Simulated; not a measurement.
# Ag2Hg2As2S6, BLYP: a self-consistent calculation at fixed positions

Program: an electronic-structure code (development build), plane waves with its own PAW datasets. The cell is a slab in vacuum. It was generated, and needn't be a real material.

## Input

Lengths are in Å, energies in eV and positions fractional. Keys for the starting density, mixing and convergence are left out.

```yaml
crystal:
  lattice:
    - [7.578907, 0.0, 0.0]
    - [1.870241, 6.543122, 0.0]
    - [0.0, 0.0, 21.20958644]
  atoms:
    - { symbol: Ag, position: [0.890139, 0.161883, 0.49571202] }
    - { symbol: Ag, position: [0.367927, 0.221279, 0.48223771] }
    - { symbol: Hg, position: [0.442508, 0.714245, 0.57893561] }
    - { symbol: Hg, position: [0.753708, 0.694306, 0.41300028] }
    - { symbol: As, position: [0.939509, 0.662613, 0.58488691] }
    - { symbol: As, position: [0.24679, 0.752548, 0.40076218] }
    - { symbol: S, position: [0.827906, 0.384922, 0.59850488] }
    - { symbol: S, position: [0.3243, 0.401, 0.59923783] }
    - { symbol: S, position: [0.075654, 0.514636, 0.42733399] }
    - { symbol: S, position: [0.702198, 0.84531, 0.53186372] }
    - { symbol: S, position: [0.61811, 0.35103, 0.42784757] }
    - { symbol: S, position: [0.192407, 0.970345, 0.49332995] }
kpoints:
  mp_grid: { grid: [3, 3, 1], shift: [0.5, 0.5, 0.0] }
magnetization:
  spin_polarized: false
scf:
  occupations: { method: cold, width: 0.0749 }
  lower_state_search: "off"
hamiltonian:
  pseudopotentials: { kind: paw }
  xc: blyp
efield:
  axis: 3
  dipole_correction: true
basis:
  ecutwfc: 420
```

## Result

- Free energy: -58063.9312 eV per cell, -4838.6609 eV per atom (its zero depends on the PAW datasets)
- Energy extrapolated to zero smearing: -58063.9327 eV per cell
- Valence electrons: 144
- k-points at the start of the run: 5
- Spin: not polarised

Electrons near each atom are the smooth valence density's integral over a sphere (radii in Å: Ag 1.40, Hg 1.40, As 1.40, S 1.32). The spheres may overlap, only waves up to 11 Å⁻¹ are summed, and the values aren't ionic charges.

| Atom | Electrons |
|---|---|
| Ag 1 | 18.04 |
| Ag 2 | 17.96 |
| Hg 3 | 18.46 |
| Hg 4 | 18.49 |
| As 5 | 13.91 |
| As 6 | 13.66 |
| S 7 | 5.17 |
| S 8 | 5.03 |
| S 9 | 5.21 |
| S 10 | 5.35 |
| S 11 | 5.10 |
| S 12 | 5.35 |

Long-wave Fourier components of the smooth valence density, as its integral over the cell times exp(-iG·r), in electrons:

| h k l | d, Å | Re | Im |
|---|---|---|---|
| 0 0 1 | 21.210 | -128 | -1.94 |
| 0 0 2 | 10.605 | 88.1 | 3.54 |
| 1 0 0 | 7.287 | -0.74 | 2.58 |
| 0 0 3 | 7.070 | -38.1 | -4.53 |
| 1 0 1 | 6.892 | 0.75 | -4.12 |
| 1 0 -1 | 6.892 | 0.40 | -0.73 |
| 0 1 0 | 6.543 | -13.1 | 22.3 |
| 0 1 1 | 6.252 | 9.87 | -18.9 |
| 0 1 -1 | 6.252 | 6.97 | -11.5 |
| 1 0 2 | 6.006 | -0.48 | 4.76 |
| 1 0 -2 | 6.006 | 0.40 | -1.06 |
| 1 1 0 | 5.711 | -3.45 | -7.50 |
| 0 1 2 | 5.569 | 3.70 | 2.18 |
| 0 1 -2 | 5.569 | 3.69 | -9.21 |

This state isn't known to be the ground state.
